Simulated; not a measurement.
# Ni2O4H4, r2SCAN +U: a self-consistent calculation at fixed positions

Program: an electronic-structure code (development build), plane waves with its own PAW datasets. The cell matches entry 1548811 of the Crystallography Open Database, at 1.000 times its volume per atom.

## Input

Lengths are in Å, energies in eV and positions fractional. Keys for the starting density, mixing and convergence are left out.

```yaml
crystal:
  lattice:
    - [3.126973, 0.0, 0.0]
    - [-1.563486, 2.70804, 0.0]
    - [0.0, 0.0, 9.212508]
  atoms:
    - { symbol: Ni, position: [0.0, 0.0, 0.0], spin: 2.0 }
    - { symbol: Ni, position: [0.0, 0.0, 0.5], spin: -2.0 }
    - { symbol: O, position: [0.3333, 0.6667, 0.10765], spin: 0.0 }
    - { symbol: O, position: [0.3333, 0.6667, 0.60765], spin: 0.0 }
    - { symbol: O, position: [0.6667, 0.3333, 0.39235], spin: 0.0 }
    - { symbol: O, position: [0.6667, 0.3333, 0.89235], spin: 0.0 }
    - { symbol: H, position: [0.3333, 0.6667, 0.22685], spin: 0.0 }
    - { symbol: H, position: [0.3333, 0.6667, 0.72685], spin: 0.0 }
    - { symbol: H, position: [0.6667, 0.3333, 0.27315], spin: 0.0 }
    - { symbol: H, position: [0.6667, 0.3333, 0.77315], spin: 0.0 }
kpoints:
  mp_grid: { grid: [7, 7, 2], shift: [0.0, 0.0, 0.5] }
magnetization:
  spin_polarized: true
scf:
  occupations: { method: gaussian, width: 0.1901 }
hamiltonian:
  pseudopotentials: { kind: paw }
  xc: r2scan
  hubbard:
    projectors: all-electron-ortho-atomic
    sites:
      - { species: Ni, l: d, u_eff: 6.09 }
      - { species: O, l: p, u_eff: 0.0 }
    v: [{ species: [Ni, O], l: [d, p], v: 1.05, r_cut: 2.472 }]
basis:
  ecutwfc: 500
```

## Result

- Free energy: -14026.7463 eV per cell, -1402.6746 eV per atom (its zero depends on the PAW datasets)
- Energy extrapolated to zero smearing: -14026.7463 eV per cell
- Valence electrons: 64
- k-points at the start of the run: 28
- Spin: collinear
- Total spin moment of the cell: about 0.0 μB

Electrons near each atom are the smooth valence density's integral over a sphere (radii in Å: Ni 1.38, O 0.95, H 0.66). The spheres may overlap, only waves up to 11 Å⁻¹ are summed, and the values aren't ionic charges. The spin moments are the program's own, from other spheres that don't overlap.

| Atom | Electrons | Spin moment, μB |
|---|---|---|
| Ni 1 | 17.68 | 1.74 |
| Ni 2 | 17.68 | -1.74 |
| O 3 | 5.81 | 0.05 |
| O 4 | 5.81 | -0.05 |
| O 5 | 5.81 | -0.05 |
| O 6 | 5.81 | 0.05 |
| H 7 | 0.78 | 0.00 |
| H 8 | 0.78 | 0.00 |
| H 9 | 0.78 | 0.00 |
| H 10 | 0.78 | 0.00 |

Long-wave Fourier components of the smooth valence density, as its integral over the cell times exp(-iG·r), in electrons:

| h k l | d, Å | Re | Im |
|---|---|---|---|
| 0 0 2 | 4.606 | 33.1 | 0.00 |
| 0 1 0 | 2.708 | 16.3 | 0.00 |
| 1 0 0 | 2.708 | 16.3 | 0.00 |
| 1 -1 0 | 2.708 | 16.3 | 0.00 |
| 0 1 2 | 2.334 | 35.4 | 0.00 |
| 0 1 -2 | 2.334 | 9.86 | 0.00 |
| 1 0 2 | 2.334 | 9.86 | 0.00 |
| 1 0 -2 | 2.334 | 35.4 | 0.00 |
| 1 -1 2 | 2.334 | 35.4 | 0.00 |
| 1 -1 -2 | 2.334 | 9.86 | 0.00 |
| 0 0 4 | 2.303 | 11.1 | 0.00 |
| 0 1 4 | 1.754 | 25.8 | 0.00 |
| 0 1 -4 | 1.754 | 19.8 | 0.00 |
| 1 0 4 | 1.754 | 19.8 | 0.00 |

This state isn't known to be the ground state.
